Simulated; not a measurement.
# Er2Nb4Cu2, r2SCAN: a self-consistent calculation at fixed positions

Program: an electronic-structure code (development build), plane waves with its own PAW datasets. The cell is a known structure type with other elements put in, at an estimated volume. It was generated, and needn't be a real material.

## Input

Lengths are in Å, energies in eV and positions fractional. Keys for the starting density, mixing and convergence are left out.

```yaml
crystal:
  lattice:
    - [3.673329, 0.0, 0.0]
    - [0.0, 3.673329, 0.0]
    - [0.0, 0.0, 9.323157]
  atoms:
    - { symbol: Er, position: [0.25, 0.25, 0.23803] }
    - { symbol: Er, position: [0.75, 0.75, 0.76197] }
    - { symbol: Nb, position: [0.75, 0.25, 0.0] }
    - { symbol: Nb, position: [0.25, 0.75, 0.0] }
    - { symbol: Nb, position: [0.75, 0.75, 0.34006] }
    - { symbol: Nb, position: [0.25, 0.25, 0.65994] }
    - { symbol: Cu, position: [0.75, 0.25, 0.5] }
    - { symbol: Cu, position: [0.25, 0.75, 0.5] }
kpoints:
  mp_grid: { grid: [5, 5, 2], shift: [0.5, 0.5, 0.5] }
magnetization:
  spin_polarized: false
scf:
  occupations: { method: fermi_dirac }
  lower_state_search: standard
hamiltonian:
  pseudopotentials: { kind: paw }
  xc: r2scan
basis:
  ecutwfc: 500
```

## Result

- Free energy: -55703.4707 eV per cell, -6962.9338 eV per atom (its zero depends on the PAW datasets)
- Energy extrapolated to zero smearing: -55703.1400 eV per cell
- Valence electrons: 134
- k-points at the start of the run: 25 (the crystal's symmetry wasn't imposed)
- Spin: not polarised

Electrons near each atom are the smooth valence density's integral over a sphere (radii in Å: Er 1.40, Nb 1.40, Cu 1.40). The spheres may overlap, only waves up to 11 Å⁻¹ are summed, and the values aren't ionic charges.

| Atom | Electrons |
|---|---|
| Er 1 | 20.59 |
| Er 2 | 20.59 |
| Nb 3 | 11.81 |
| Nb 4 | 11.81 |
| Nb 5 | 11.81 |
| Nb 6 | 11.81 |
| Cu 7 | 19.52 |
| Cu 8 | 19.52 |

Long-wave Fourier components of the smooth valence density, as its integral over the cell times exp(-iG·r), in electrons:

| h k l | d, Å | Re | Im |
|---|---|---|---|
| 0 0 1 | 9.323 | -22.5 | 0.00 |
| 0 0 2 | 4.662 | 9.12 | 0.00 |
| 0 1 1 | 3.418 | -18.3 | 0.00 |
| 0 1 -1 | 3.418 | 18.3 | 0.00 |
| 1 0 1 | 3.418 | -18.3 | 0.00 |
| 1 0 -1 | 3.418 | 18.3 | 0.00 |
| 0 0 3 | 3.108 | -7.95 | 0.00 |
| 0 1 2 | 2.885 | -16.0 | 0.00 |
| 0 1 -2 | 2.885 | 16.0 | 0.00 |
| 1 0 2 | 2.885 | -16.0 | 0.00 |
| 1 0 -2 | 2.885 | 16.0 | 0.00 |
| 1 1 0 | 2.597 | 0.89 | 0.00 |
| 1 -1 0 | 2.597 | -0.89 | 0.00 |
| 1 1 1 | 2.502 | -11.9 | 0.01 |

This state isn't known to be the ground state.
